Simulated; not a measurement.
# Cu2P2Na4, HSE06: a self-consistent calculation at fixed positions

Program: an electronic-structure code (development build), plane waves with its own PAW datasets. The cell is strained, with displaced atoms. It was generated, and needn't be a real material.

## Input

Lengths are in Å, energies in eV and positions fractional. Keys for the starting density, mixing and convergence are left out.

```yaml
crystal:
  lattice:
    - [4.231094, 3.679019, 0.139489]
    - [4.147957, -3.575752, 0.036259]
    - [-0.107435, -0.078384, -5.266526]
  atoms:
    - { symbol: Cu, position: [0.501683, 0.527682, 0.987054] }
    - { symbol: Cu, position: [0.529301, 0.485079, 0.528404] }
    - { symbol: P, position: [0.230607, 0.761641, 0.737437] }
    - { symbol: P, position: [0.779172, 0.237001, 0.243669] }
    - { symbol: Na, position: [0.672538, 0.009908, 0.744748] }
    - { symbol: Na, position: [0.334713, 0.019351, 0.2289] }
    - { symbol: Na, position: [0.980476, 0.685769, 0.273674] }
    - { symbol: Na, position: [0.034719, 0.33237, 0.716225] }
kpoints:
  mp_grid: { grid: [2, 2, 3], shift: [0, 0, 0] }
magnetization:
  spin_polarized: false
scf:
  occupations: { method: fermi_dirac }
hamiltonian:
  pseudopotentials: { kind: paw }
  xc: hse06
basis:
  ecutwfc: 420
```

## Result

The hybrid ran on the mesh above. Its free energy and density were then corrected to a 3×4×4 mesh, by adding the change that a PBE run showed between the two meshes.

- Free energy: -20709.7782 eV per cell, -2588.7223 eV per atom (its zero depends on the PAW datasets)
- Valence electrons: 84
- k-points at the start of the run: 8
- Spin: not polarised

Electrons near each atom are the smooth valence density's integral over a sphere (radii in Å: Cu 1.40, P 1.39, Na 1.40). The spheres may overlap, only waves up to 11 Å⁻¹ are summed, and the values aren't ionic charges.

| Atom | Electrons |
|---|---|
| Cu 1 | 18.61 |
| Cu 2 | 18.54 |
| P 3 | 4.53 |
| P 4 | 4.46 |
| Na 5 | 8.32 |
| Na 6 | 8.29 |
| Na 7 | 8.31 |
| Na 8 | 8.33 |

Long-wave Fourier components of the smooth valence density, as the integral over the cell of the density times exp(-iG·r), in electrons:

| h k l | d, Å | Re | Im |
|---|---|---|---|
| 1 0 0 | 5.544 | -25.5 | 2.77 |
| 0 1 0 | 5.420 | -25.1 | 0.32 |
| 0 0 1 | 5.261 | -1.99 | 4.43 |
| 1 1 0 | 4.186 | 22.4 | -2.86 |
| 1 0 -1 | 3.913 | 1.61 | 1.03 |
| 0 1 -1 | 3.785 | -4.95 | 8.89 |
| 0 1 1 | 3.765 | 8.68 | -0.59 |
| 1 0 1 | 3.727 | -8.67 | -7.40 |
| 1 -1 0 | 3.626 | 14.7 | -2.09 |
| 1 1 -1 | 3.343 | 1.60 | -6.35 |
| 1 1 1 | 3.212 | 0.27 | 1.95 |
| 1 -1 -1 | 3.026 | 24.0 | 2.27 |
| 1 -1 1 | 2.947 | -21.7 | 7.62 |
| 2 0 0 | 2.772 | 29.8 | -6.07 |

This state isn't known to be the ground state.
